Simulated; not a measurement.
# MnAl7As8, r2SCAN: a self-consistent calculation at fixed positions

Program: an electronic-structure code (development build), plane waves with its own PAW datasets. The cell is a crystal's, with a point defect. It was generated, and needn't be a real material.

## Input

Lengths are in Å, energies in eV and positions fractional. Keys for the starting density, mixing and convergence are left out.

```yaml
crystal:
  lattice:
    - [0.0, 5.66784086, 5.66784086]
    - [5.66784086, 0.0, 5.66784086]
    - [5.66784086, 5.66784086, 0.0]
  atoms:
    - { symbol: Mn, position: [0.0, 0.0, 0.0], spin: -4.0 }
    - { symbol: Al, position: [0.0, 0.0, 0.5] }
    - { symbol: Al, position: [0.0, 0.5, 0.0] }
    - { symbol: Al, position: [0.0, 0.5, 0.5] }
    - { symbol: Al, position: [0.5, 0.0, 0.0] }
    - { symbol: Al, position: [0.5, 0.0, 0.5] }
    - { symbol: Al, position: [0.5, 0.5, 0.0] }
    - { symbol: Al, position: [0.5, 0.5, 0.5] }
    - { symbol: As, position: [0.123219166, 0.123219166, 0.123219166] }
    - { symbol: As, position: [0.123219166, 0.123219166, 0.630342501] }
    - { symbol: As, position: [0.123219166, 0.630342501, 0.123219166] }
    - { symbol: As, position: [0.125, 0.625, 0.625] }
    - { symbol: As, position: [0.630342501, 0.123219166, 0.123219166] }
    - { symbol: As, position: [0.625, 0.125, 0.625] }
    - { symbol: As, position: [0.625, 0.625, 0.125] }
    - { symbol: As, position: [0.625, 0.625, 0.625] }
kpoints:
  mp_grid: { grid: [3, 3, 3], shift: [0.0, 0.0, 0.0] }
magnetization:
  spin_polarized: true
scf:
  occupations: { method: fermi_dirac, width: 0.0529 }
  lower_state_search: "off"
hamiltonian:
  pseudopotentials: { kind: paw }
  xc: r2scan
basis:
  ecutwfc: 500
```

## Result

- Free energy: -46612.2015 eV per cell, -2913.2626 eV per atom (its zero depends on the PAW datasets)
- Valence electrons: 156
- Spin: collinear
- Total spin moment of the cell: about -4.0 μB

Electrons near each atom are the smooth valence density's integral over a sphere (radii in Å: Mn 1.40, Al 1.40, As 1.40). The spheres may overlap, only waves up to 11 Å⁻¹ are summed, and the values aren't ionic charges. The spin moments are the program's own, from other spheres that don't overlap.

| Atom | Electrons | Spin moment, μB |
|---|---|---|
| Mn 1 | 14.32 | -3.78 |
| Al 2 | 2.16 | -0.01 |
| Al 3 | 2.16 | -0.01 |
| Al 4 | 2.16 | -0.01 |
| Al 5 | 2.16 | -0.01 |
| Al 6 | 2.16 | -0.01 |
| Al 7 | 2.16 | -0.01 |
| Al 8 | 2.19 | 0.00 |
| As 9 | 14.31 | 0.06 |
| As 10 | 14.31 | 0.06 |
| As 11 | 14.31 | 0.06 |
| As 12 | 14.34 | 0.01 |
| As 13 | 14.31 | 0.06 |
| As 14 | 14.34 | 0.01 |
| As 15 | 14.34 | 0.01 |
| As 16 | 14.34 | 0.01 |

Long-wave Fourier components of the smooth valence density, as its integral over the cell times exp(-iG·r), in electrons:

| h k l | d, Å | Re | Im |
|---|---|---|---|
| 0 1 0 | 6.545 | 12.2 | 0.64 |
| 1 0 0 | 6.545 | 12.2 | 0.64 |
| 1 1 1 | 6.545 | 12.2 | -0.64 |
| 0 0 1 | 6.545 | 12.2 | 0.64 |
| 0 1 1 | 5.668 | 12.6 | 0.00 |
| 1 0 1 | 5.668 | 12.6 | 0.00 |
| 1 1 0 | 5.668 | 12.6 | 0.00 |
| 0 1 -1 | 4.008 | 10.8 | 0.00 |
| 1 0 -1 | 4.008 | 10.8 | 0.00 |
| 1 1 2 | 4.008 | 10.8 | 0.00 |
| 1 2 1 | 4.008 | 10.8 | 0.00 |
| 1 -1 0 | 4.008 | 10.8 | 0.00 |
| 2 1 1 | 4.008 | 10.8 | 0.00 |
| 0 2 1 | 3.418 | 10.5 | -0.10 |

This state isn't known to be the ground state.
